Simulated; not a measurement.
# TbNSc3, a composed functional +U: a self-consistent calculation at fixed positions

Program: an electronic-structure code (development build), plane waves with its own PAW datasets. The cell is a known structure type with other elements put in, then strained and with its atoms displaced. It was generated, and needn't be a real material.

## Input

Lengths are in Å, energies in eV and positions fractional. Keys for the starting density, mixing and convergence are left out.

```yaml
crystal:
  lattice:
    - [4.564444, 0.062145, -0.161359]
    - [0.062145, 4.392539, -0.019818]
    - [-0.161359, -0.019818, 4.365942]
  atoms:
    - { symbol: Tb, position: [0.970164, 0.973491, 0.00721] }
    - { symbol: "N", position: [0.469135, 0.521746, 0.495563] }
    - { symbol: Sc, position: [0.48516, 0.525376, 0.990787] }
    - { symbol: Sc, position: [0.006714, 0.510141, 0.509046] }
    - { symbol: Sc, position: [0.472291, 0.954191, 0.541639] }
kpoints:
  mp_grid: { grid: [4, 4, 4], shift: [0.0, 0.5, 0.5] }
magnetization:
  spin_polarized: false
scf:
  occupations: { method: fermi_dirac, width: 0.0627 }
hamiltonian:
  pseudopotentials: { kind: paw }
  xc: { exchange: b88, correlation: pbe }
  hubbard:
    projectors: all-electron-ortho-atomic
    sites: [{ species: Tb, l: f, u_eff: 4.51 }]
basis:
  ecutwfc: 420
```

## Result

- Free energy: -16776.1416 eV per cell, -3355.2283 eV per atom (its zero depends on the PAW datasets)
- Energy extrapolated to zero smearing: -16776.0937 eV per cell
- Valence electrons: 57
- k-points at the start of the run: 32
- Spin: not polarised

Electrons near each atom are the smooth valence density's integral over a sphere (radii in Å: Tb 1.40, N 1.02, Sc 1.40). The spheres may overlap, only waves up to 11 Å⁻¹ are summed, and the values aren't ionic charges.

| Atom | Electrons |
|---|---|
| Tb 1 | 17.08 |
| N 2 | 5.00 |
| Sc 3 | 9.94 |
| Sc 4 | 9.88 |
| Sc 5 | 10.15 |

Eigenvalues of the Hubbard occupation matrices (for one spin):

- Tb 1 4f: 0.03 0.03 0.08 1.00 1.00 1.00 1.00

Long-wave Fourier components of the smooth valence density, as its integral over the cell times exp(-iG·r), in electrons:

| h k l | d, Å | Re | Im |
|---|---|---|---|
| 1 0 0 | 4.554 | 2.17 | -0.68 |
| 0 1 0 | 4.391 | 1.79 | 7.28 |
| 0 0 1 | 4.357 | 2.43 | 2.34 |
| 1 0 -1 | 3.268 | 8.14 | 5.97 |
| 1 1 0 | 3.205 | 9.01 | 1.67 |
| 1 -1 0 | 3.119 | 8.51 | 3.69 |
| 0 1 -1 | 3.105 | 9.68 | -0.17 |
| 0 1 1 | 3.081 | 8.61 | 0.72 |
| 1 0 1 | 3.041 | 8.68 | 1.57 |
| 1 1 -1 | 2.654 | 22.0 | 6.73 |
| 1 -1 -1 | 2.591 | 23.7 | 2.04 |
| 1 1 1 | 2.515 | 22.4 | 2.92 |
| 1 -1 1 | 2.485 | 22.3 | -1.82 |
| 2 0 0 | 2.277 | 24.9 | 6.46 |

This state isn't known to be the ground state.
